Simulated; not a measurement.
# HSe, PBE: a self-consistent calculation at fixed positions

Program: an electronic-structure code (development build), plane waves with its own PAW datasets. The cell is a known structure type with other elements put in, then strained and with its atoms displaced. It was generated, and needn't be a real material.

## Input

Lengths are in Å, energies in eV and positions fractional. Keys for the starting density, mixing and convergence are left out.

```yaml
crystal:
  lattice:
    - [0.059685, 2.658873, 2.735157]
    - [2.551898, 0.133577, 2.661265]
    - [2.63267, 2.665753, 0.052805]
  atoms:
    - { symbol: H, position: [0.017563, 0.038043, 0.925095] }
    - { symbol: Se, position: [0.26602, 0.283615, 0.181365] }
kpoints:
  mp_grid: { grid: [6, 6, 6], shift: [0.5, 0.0, 0.5] }
magnetization:
  spin_polarized: false
scf:
  occupations: { method: fermi_dirac }
  lower_state_search: "off"
hamiltonian:
  pseudopotentials: { kind: paw }
  xc: pbe
basis:
  ecutwfc: 420
```

## Result

- Free energy: -5483.1273 eV per cell, -2741.5637 eV per atom (its zero depends on the PAW datasets)
- Energy extrapolated to zero smearing: -5483.0984 eV per cell
- Valence electrons: 17
- k-points at the start of the run: 108
- Spin: not polarised

Electrons near each atom are the smooth valence density's integral over a sphere (radii in Å: H 0.66, Se 1.40). The spheres may overlap, only waves up to 11 Å⁻¹ are summed, and the values aren't ionic charges.

| Atom | Electrons |
|---|---|
| H 1 | 0.45 |
| Se 2 | 14.60 |

Long-wave Fourier components of the smooth valence density, as its integral over the cell times exp(-iG·r), in electrons:

| h k l | d, Å | Re | Im |
|---|---|---|---|
| 1 1 1 | 3.107 | -0.72 | 11.0 |
| 0 0 1 | 3.027 | 5.04 | -9.57 |
| 1 0 0 | 3.010 | -0.51 | -10.8 |
| 0 1 0 | 2.901 | -1.67 | -10.4 |
| 1 1 0 | 2.669 | -8.99 | 2.88 |
| 1 0 1 | 2.590 | -8.75 | -2.99 |
| 0 1 1 | 2.559 | -8.96 | -1.99 |
| 2 1 1 | 1.906 | 7.68 | 0.15 |
| 1 1 2 | 1.873 | 6.42 | 3.97 |
| 1 0 -1 | 1.857 | 6.45 | -3.81 |
| 1 2 1 | 1.838 | 7.39 | -0.66 |
| 0 1 -1 | 1.815 | 5.85 | -4.38 |
| 1 -1 0 | 1.773 | 7.10 | 0.78 |
| 2 2 1 | 1.625 | -1.01 | -6.14 |

This state isn't known to be the ground state.
